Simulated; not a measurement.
# As2Se2Ce2, PBEsol +U with spin-orbit coupling: a self-consistent calculation at fixed positions

Program: an electronic-structure code (development build), plane waves with its own PAW datasets. The cell is a known structure type with other elements put in, at an estimated volume. It was generated, and needn't be a real material. It carries a charge of +1 e.

## Input

Lengths are in Å, energies in eV and positions fractional. Keys for the starting density, mixing and convergence are left out.

```yaml
crystal:
  lattice:
    - [4.114185, 0.0, 0.0]
    - [0.0, 4.114185, 0.0]
    - [0.0, 0.0, 8.651053]
  atoms:
    - { symbol: As, position: [0.0, 0.0, 0.0] }
    - { symbol: As, position: [0.5, 0.5, 0.0] }
    - { symbol: Se, position: [0.5, 0.0, 0.6315] }
    - { symbol: Se, position: [0.0, 0.5, 0.3685] }
    - { symbol: Ce, position: [0.5, 0.0, 0.2696], spin: 1, spin_axis: [1.0, 0.0, 0.0] }
    - { symbol: Ce, position: [0.0, 0.5, 0.7304], spin: 1, spin_axis: [-0.5, 0.86602, 0.0] }
kpoints:
  mp_grid: { grid: [5, 5, 2], shift: [0.0, 0.0, 0.5] }
magnetization:
  noncollinear: true
  spin_orbit: true
scf:
  occupations: { method: fermi_dirac }
hamiltonian:
  pseudopotentials: { kind: paw_fr }
  xc: pbesol
  hubbard:
    projectors: all-electron-ortho-atomic
    sites: [{ species: Ce, l: f, u_eff: 3.38 }]
total_charge: 1
basis:
  ecutwfc: 420
```

## Result

- Free energy: -33474.2411 eV per cell, -5579.0402 eV per atom (its zero depends on the PAW datasets)
- Energy extrapolated to zero smearing: -33474.1777 eV per cell
- Valence electrons: 85
- k-points at the start of the run: 25
- Spin: spinor wavefunctions
- Total spin moment of the cell: about (-0.1, 0.1, 0.0) μB

Electrons near each atom are the smooth valence density's integral over a sphere (radii in Å: As 1.40, Se 1.40, Ce 1.40). The spheres may overlap, only waves up to 11 Å⁻¹ are summed, and the values aren't ionic charges. The spin moments are the program's own, under a smooth weight round each atom that overlaps its neighbours', so an atom can show some of a neighbour's spin and they needn't add up to the total.

| Atom | Electrons | Spin moment (x, y, z), μB |
|---|---|---|
| As 1 | 13.81 | 0.01, -0.01, 0.00 |
| As 2 | 13.82 | 0.00, 0.00, 0.00 |
| Se 3 | 14.95 | 0.01, -0.02, 0.00 |
| Se 4 | 14.95 | 0.02, -0.01, 0.00 |
| Ce 5 | 9.21 | -0.14, 0.01, 0.00 |
| Ce 6 | 9.21 | -0.01, 0.14, 0.00 |

Eigenvalues of the Hubbard occupation matrices (spin and orbital together):

- Ce 5 4f: 0.01 0.01 0.01 0.01 0.01 0.01 0.01 0.01 0.01 0.01 0.01 0.02 0.02 0.89
- Ce 6 4f: 0.01 0.01 0.01 0.01 0.01 0.01 0.01 0.01 0.01 0.01 0.01 0.02 0.02 0.89

Long-wave Fourier components of the smooth valence density, as the integral over the cell of the density times exp(-iG·r), in electrons:

| h k l | d, Å | Re | Im |
|---|---|---|---|
| 0 0 1 | 8.651 | 5.14 | 0.00 |
| 0 0 2 | 4.325 | 7.95 | 0.00 |
| 0 1 1 | 3.715 | -0.01 | 5.93 |
| 0 1 -1 | 3.715 | -0.01 | -5.93 |
| 1 0 1 | 3.715 | -0.01 | -5.93 |
| 1 0 -1 | 3.715 | -0.01 | 5.93 |
| 0 1 2 | 2.981 | 0.01 | -19.4 |
| 0 1 -2 | 2.981 | 0.01 | 19.4 |
| 1 0 2 | 2.981 | 0.01 | 19.4 |
| 1 0 -2 | 2.981 | 0.01 | -19.4 |
| 1 1 0 | 2.909 | -10.2 | 0.00 |
| 1 -1 0 | 2.909 | -10.2 | 0.00 |
| 0 0 3 | 2.884 | 38.9 | 0.00 |
| 1 1 1 | 2.757 | 33.7 | 0.00 |

This state isn't known to be the ground state. An open f shell has many self-consistent states, and a run often ends in a higher one.
